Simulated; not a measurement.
# BaF, a composed functional: a self-consistent calculation at fixed positions

Program: an electronic-structure code (development build), plane waves with its own PAW datasets. The system is an isolated atom, molecule or cluster in a periodic box.

## Input

Lengths are in Å, energies in eV and positions fractional. Keys for the starting density, mixing and convergence are left out.

```yaml
crystal:
  lattice:
    - [11.952643, 0.0, 0.0]
    - [0.0, 9.260621, 0.0]
    - [0.0, 0.0, 10.729091]
  atoms:
    - { symbol: Ba, position: [0.627406, 0.999265, 0.415795] }
    - { symbol: F, position: [0.42274, 0.03285, 0.468151] }
kpoints:
  mp_grid: { grid: [1, 1, 1], shift: [0.0, 0.0, 0.0] }
magnetization:
  spin_polarized: false
scf:
  occupations: { method: fermi_dirac }
  lower_state_search: "off"
hamiltonian:
  pseudopotentials: { kind: paw }
  xc:
    exchange: { pbe: { weight: 1.0, kappa: 1.104, mu: 0.2517 } }
    correlation: lda
basis:
  ecutwfc: 420
```

## Result

- Free energy: -6874.8026 eV per cell, -3437.4013 eV per atom (its zero depends on the PAW datasets)
- Energy extrapolated to zero smearing: -6874.7332 eV per cell
- Valence electrons: 17
- k-points at the start of the run: 1
- Spin: not polarised

Electrons near each atom are the smooth valence density's integral over a sphere (radii in Å: Ba 1.40, F 0.96). The spheres may overlap, only waves up to 11 Å⁻¹ are summed, and the values aren't ionic charges.

| Atom | Electrons |
|---|---|
| Ba 1 | 7.26 |
| F 2 | 6.62 |

Long-wave Fourier components of the smooth valence density, as its integral over the cell times exp(-iG·r), in electrons:

| h k l | d, Å | Re | Im |
|---|---|---|---|
| 1 0 0 | 11.953 | -12.5 | 2.82 |
| 0 0 1 | 10.729 | -14.5 | -5.76 |
| 0 1 0 | 9.261 | 15.3 | -1.46 |
| 1 0 1 | 7.984 | 13.2 | 2.44 |
| 1 0 -1 | 7.984 | 8.73 | -5.61 |
| 1 1 0 | 7.321 | -12.2 | 3.46 |
| 1 -1 0 | 7.321 | -10.7 | 0.93 |
| 0 1 1 | 7.010 | -13.5 | -3.75 |
| 0 1 -1 | 7.010 | -13.0 | 6.56 |
| 1 1 1 | 6.047 | 12.9 | 1.38 |
| 1 1 -1 | 6.047 | 8.65 | -6.21 |
| 1 -1 1 | 6.047 | 11.1 | 3.53 |
| 1 -1 -1 | 6.047 | 7.76 | -3.48 |
| 2 0 0 | 5.976 | 3.58 | -1.19 |

This state isn't known to be the ground state.
